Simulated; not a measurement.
# K4HgP2, a composed functional: a self-consistent calculation at fixed positions

Program: an electronic-structure code (development build), plane waves with its own PAW datasets. The cell is strained, with displaced atoms. It was generated, and needn't be a real material.

## Input

Lengths are in Å, energies in eV and positions fractional. Keys for the starting density, mixing and convergence are left out.

```yaml
crystal:
  lattice:
    - [2.912073, 5.077367, 0.137343]
    - [-2.745354, 4.981111, 0.119736]
    - [-0.027656, -3.11747, 9.380107]
  atoms:
    - { symbol: K, position: [0.39314, 0.390964, 0.1709] }
    - { symbol: K, position: [0.616741, 0.608261, 0.827158] }
    - { symbol: Hg, position: [0.017515, 0.995888, 0.002202] }
    - { symbol: P, position: [0.088865, 0.085742, 0.267566] }
    - { symbol: P, position: [0.922862, 0.897939, 0.73457] }
    - { symbol: K, position: [0.209029, 0.202961, 0.618393] }
    - { symbol: K, position: [0.794716, 0.780899, 0.374281] }
kpoints:
  mp_grid: { grid: [4, 4, 2], shift: [0.0, 0.5, 0.5] }
magnetization:
  spin_polarized: false
scf:
  occupations: { method: fermi_dirac }
  lower_state_search: "off"
hamiltonian:
  pseudopotentials: { kind: paw }
  xc: { exchange: { rpw86: 0.17, slater: 0.83 }, correlation: pbe }
basis:
  ecutwfc: 420
```

## Result

- Free energy: -20906.9745 eV per cell, -2986.7106 eV per atom (its zero depends on the PAW datasets)
- Energy extrapolated to zero smearing: -20906.9731 eV per cell
- Valence electrons: 66
- k-points at the start of the run: 16
- Spin: not polarised

Electrons near each atom are the smooth valence density's integral over a sphere (radii in Å: K 1.40, Hg 1.40, P 1.39). The spheres may overlap, only waves up to 11 Å⁻¹ are summed, and the values aren't ionic charges.

| Atom | Electrons |
|---|---|
| K 1 | 7.82 |
| K 2 | 7.82 |
| Hg 3 | 18.60 |
| P 4 | 4.22 |
| P 5 | 4.19 |
| K 6 | 7.81 |
| K 7 | 7.81 |

Long-wave Fourier components of the smooth valence density, as its integral over the cell times exp(-iG·r), in electrons:

| h k l | d, Å | Re | Im |
|---|---|---|---|
| 0 0 1 | 9.457 | 13.9 | -0.47 |
| 1 0 0 | 4.949 | 16.0 | -1.79 |
| 1 1 -1 | 4.903 | 15.8 | -0.60 |
| 1 1 0 | 4.811 | 10.2 | -1.86 |
| 0 1 0 | 4.805 | 15.0 | 0.86 |
| 0 0 2 | 4.728 | 2.07 | -0.41 |
| 1 0 -1 | 4.673 | 10.2 | -1.34 |
| 0 1 -1 | 4.569 | 10.4 | 0.51 |
| 1 0 1 | 4.144 | 5.93 | -1.38 |
| 0 1 1 | 4.047 | 6.06 | 0.37 |
| 1 1 -2 | 4.005 | 5.74 | -0.51 |
| 1 1 1 | 3.858 | 32.8 | -1.02 |
| 1 0 -2 | 3.698 | 32.3 | -2.23 |
| 0 1 -2 | 3.654 | 32.3 | 0.41 |

This state isn't known to be the ground state.
